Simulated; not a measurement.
# Nb4Sc2, a composed functional: a self-consistent calculation at fixed positions

Program: an electronic-structure code (development build), plane waves with its own PAW datasets. The cell is a known structure type with other elements put in, at an estimated volume. It was generated, and needn't be a real material.

## Input

Lengths are in Å, energies in eV and positions fractional. Keys for the starting density, mixing and convergence are left out.

```yaml
crystal:
  lattice:
    - [0.0, 3.961141, 3.961141]
    - [3.961141, 0.0, 3.961141]
    - [3.961141, 3.961141, 0.0]
  atoms:
    - { symbol: Nb, position: [0.625, 0.625, 0.625] }
    - { symbol: Nb, position: [0.125, 0.625, 0.625] }
    - { symbol: Nb, position: [0.625, 0.625, 0.125] }
    - { symbol: Nb, position: [0.625, 0.125, 0.625] }
    - { symbol: Sc, position: [0.0, 0.0, 0.0] }
    - { symbol: Sc, position: [0.25, 0.25, 0.25] }
kpoints:
  mp_grid: { grid: [2, 2, 2], shift: [0, 0, 0] }
magnetization:
  spin_polarized: false
scf:
  occupations: { method: fermi_dirac, width: 0.0272 }
hamiltonian:
  pseudopotentials: { kind: paw }
  xc:
    exchange: pbe
    correlation: pbe
    exx: { coeff: 0.173, omega: 0.279 }
basis:
  ecutwfc: 420
```

## Result

The hybrid ran on the mesh above. Its free energy and density were then corrected to a 4×4×4 mesh, by adding the change that a PBE run showed between the two meshes.

- Free energy: -22485.2524 eV per cell, -3747.5421 eV per atom (its zero depends on the PAW datasets)
- Valence electrons: 74
- k-points at the start of the run: 3
- Spin: not polarised

Electrons near each atom are the smooth valence density's integral over a sphere (radii in Å: Nb 1.40, Sc 1.40). The spheres may overlap, only waves up to 11 Å⁻¹ are summed, and the values aren't ionic charges.

| Atom | Electrons |
|---|---|
| Nb 1 | 11.49 |
| Nb 2 | 11.49 |
| Nb 3 | 11.49 |
| Nb 4 | 11.49 |
| Sc 5 | 9.38 |
| Sc 6 | 9.38 |

Long-wave Fourier components of the smooth valence density, as its integral over the cell times exp(-iG·r), in electrons:

| h k l | d, Å | Re | Im |
|---|---|---|---|
| 0 0 1 | 4.574 | -5.30 | 5.30 |
| 0 1 0 | 4.574 | -5.30 | 5.30 |
| 1 0 0 | 4.574 | -5.30 | 5.30 |
| 1 1 1 | 4.574 | -5.30 | -5.30 |
| 0 1 -1 | 2.801 | 11.8 | 0.00 |
| 1 0 -1 | 2.801 | 11.8 | 0.00 |
| 1 1 2 | 2.801 | 11.8 | 0.00 |
| 1 -1 0 | 2.801 | 11.8 | 0.00 |
| 1 2 1 | 2.801 | 11.8 | 0.00 |
| 2 1 1 | 2.801 | 11.8 | 0.00 |
| 0 1 2 | 2.389 | 12.0 | 12.0 |
| 0 2 1 | 2.389 | 12.0 | 12.0 |
| 1 0 2 | 2.389 | 12.0 | 12.0 |
| 1 1 -1 | 2.389 | 12.0 | -12.0 |

This state isn't known to be the ground state.
